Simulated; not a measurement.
# Te4K4Mn2, r2SCAN: a self-consistent calculation at fixed positions

Program: an electronic-structure code (development build), plane waves with its own PAW datasets. The cell is strained, with displaced atoms. It was generated, and needn't be a real material.

## Input

Lengths are in Å, energies in eV and positions fractional. Keys for the starting density, mixing and convergence are left out.

```yaml
crystal:
  lattice:
    - [-0.008782, 0.062878, 7.016773]
    - [7.596406, 0.04597, -0.009555]
    - [3.845948, 7.201505, -3.448644]
  atoms:
    - { symbol: Te, position: [0.898481, 0.325398, 0.780945] }
    - { symbol: Te, position: [0.098745, 0.636461, 0.262755] }
    - { symbol: Te, position: [0.647398, 0.065093, 0.236194] }
    - { symbol: Te, position: [0.402251, 0.925699, 0.738193] }
    - { symbol: K, position: [0.155366, 0.143288, 0.285708] }
    - { symbol: K, position: [0.882562, 0.822208, 0.729768] }
    - { symbol: K, position: [0.383843, 0.409488, 0.741542] }
    - { symbol: K, position: [0.650022, 0.495708, 0.331375] }
    - { symbol: Mn, position: [0.195825, 0.028888, 0.934188] }
    - { symbol: Mn, position: [0.707266, 0.059071, 0.966215] }
kpoints:
  mp_grid: { grid: [3, 3, 3], shift: [0.0, 0.0, 0.5] }
magnetization:
  spin_polarized: false
scf:
  occupations: { method: fermi_dirac }
  lower_state_search: "off"
hamiltonian:
  pseudopotentials: { kind: paw }
  xc: r2scan
basis:
  ecutwfc: 500
```

## Result

- Free energy: -41958.0013 eV per cell, -4195.8001 eV per atom (its zero depends on the PAW datasets)
- Energy extrapolated to zero smearing: -41957.8781 eV per cell
- Valence electrons: 130
- k-points at the start of the run: 14
- Spin: not polarised

Electrons near each atom are the smooth valence density's integral over a sphere (radii in Å: Te 1.40, K 1.40, Mn 1.40). The spheres may overlap, only waves up to 11 Å⁻¹ are summed, and the values aren't ionic charges.

| Atom | Electrons |
|---|---|
| Te 1 | 14.20 |
| Te 2 | 14.05 |
| Te 3 | 14.13 |
| Te 4 | 14.10 |
| K 5 | 7.83 |
| K 6 | 7.83 |
| K 7 | 7.86 |
| K 8 | 7.82 |
| Mn 9 | 13.96 |
| Mn 10 | 14.06 |

Long-wave Fourier components of the smooth valence density, as the integral over the cell of the density times exp(-iG·r), in electrons:

| h k l | d, Å | Re | Im |
|---|---|---|---|
| 0 0 1 | 7.209 | 21.2 | 9.22 |
| 0 1 1 | 6.754 | 31.7 | -0.96 |
| 0 1 0 | 6.687 | 30.2 | -12.0 |
| 1 0 0 | 6.354 | 3.53 | 3.44 |
| 1 0 -1 | 6.265 | -1.70 | 5.74 |
| 1 -1 -1 | 5.161 | -5.42 | 1.41 |
| 1 1 0 | 5.147 | -2.94 | 2.71 |
| 1 1 1 | 4.232 | 27.8 | 1.79 |
| 1 -1 0 | 4.206 | -23.6 | -1.26 |
| 1 -1 -2 | 4.186 | 14.2 | -2.85 |
| 1 1 -1 | 4.147 | -22.9 | 2.47 |
| 0 1 2 | 4.084 | 21.1 | 0.15 |
| 0 1 -1 | 4.039 | 19.5 | -17.7 |
| 1 0 1 | 3.998 | 6.24 | 0.40 |

This state isn't known to be the ground state. Spin polarisation was switched off, and a magnetic state may lie much lower.
